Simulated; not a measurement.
# AgLi2PbPrNaS2, r2SCAN: a self-consistent calculation at fixed positions

Program: an electronic-structure code (development build), plane waves with its own PAW datasets. The cell is a stack of two films. It was generated, and needn't be a real material.

## Input

Lengths are in Å, energies in eV and positions fractional. Keys for the starting density, mixing and convergence are left out.

```yaml
crystal:
  lattice:
    - [4.433044, 0.025989, 0.007687]
    - [2.194015, -3.744885, 0.011844]
    - [0.018634, -0.022395, 10.331591]
  atoms:
    - { symbol: Ag, position: [0.899686, 0.603076, 0.241979] }
    - { symbol: Li, position: [0.555112, 0.278719, 0.035715] }
    - { symbol: Pb, position: [0.541347, 0.321477, 0.386979] }
    - { symbol: Li, position: [0.246765, 0.023479, 0.145] }
    - { symbol: Pr, position: [0.695516, 0.362839, 0.800881] }
    - { symbol: Na, position: [0.32625, 0.042975, 0.533889] }
    - { symbol: S, position: [0.267573, 0.09201, 0.913037] }
    - { symbol: S, position: [0.959058, 0.718422, 0.659343] }
kpoints:
  mp_grid: { grid: [5, 5, 2], shift: [0.5, 0.0, 0.5] }
magnetization:
  spin_polarized: false
scf:
  occupations: { method: gaussian, width: 0.2411 }
  lower_state_search: standard
hamiltonian:
  pseudopotentials: { kind: paw }
  xc: r2scan
basis:
  ecutwfc: 500
```

## Result

- Free energy: -30188.0342 eV per cell, -3773.5043 eV per atom (its zero depends on the PAW datasets)
- Energy extrapolated to zero smearing: -30187.8486 eV per cell
- Valence electrons: 73
- k-points at the start of the run: 25
- Spin: not polarised

Electrons near each atom are the smooth valence density's integral over a sphere (radii in Å: Ag 1.40, Li 1.40, Pb 1.40, Pr 1.40, Na 1.40, S 1.32). The spheres may overlap, only waves up to 11 Å⁻¹ are summed, and the values aren't ionic charges.

| Atom | Electrons |
|---|---|
| Ag 1 | 18.08 |
| Li 2 | 2.84 |
| Pb 3 | 12.08 |
| Li 4 | 2.81 |
| Pr 5 | 10.52 |
| Na 6 | 8.51 |
| S 7 | 5.53 |
| S 8 | 5.38 |

Long-wave Fourier components of the smooth valence density, as its integral over the cell times exp(-iG·r), in electrons:

| h k l | d, Å | Re | Im |
|---|---|---|---|
| 0 0 1 | 10.332 | -7.56 | -8.94 |
| 0 0 2 | 5.166 | -13.4 | 8.18 |
| 1 0 0 | 3.838 | -1.63 | 7.48 |
| 1 1 0 | 3.798 | -9.92 | -0.48 |
| 0 1 0 | 3.758 | -9.35 | -7.72 |
| 1 0 1 | 3.599 | 10.1 | -2.77 |
| 1 0 -1 | 3.597 | 1.11 | 8.59 |
| 1 1 1 | 3.571 | 7.04 | 8.73 |
| 1 1 -1 | 3.559 | -4.12 | -17.3 |
| 0 1 1 | 3.536 | 4.01 | 11.3 |
| 0 1 -1 | 3.526 | -8.21 | -9.22 |
| 0 0 3 | 3.444 | -6.07 | 8.54 |
| 1 0 2 | 3.082 | -20.9 | -27.9 |
| 1 0 -2 | 3.079 | -10.3 | -7.35 |

This state isn't known to be the ground state.
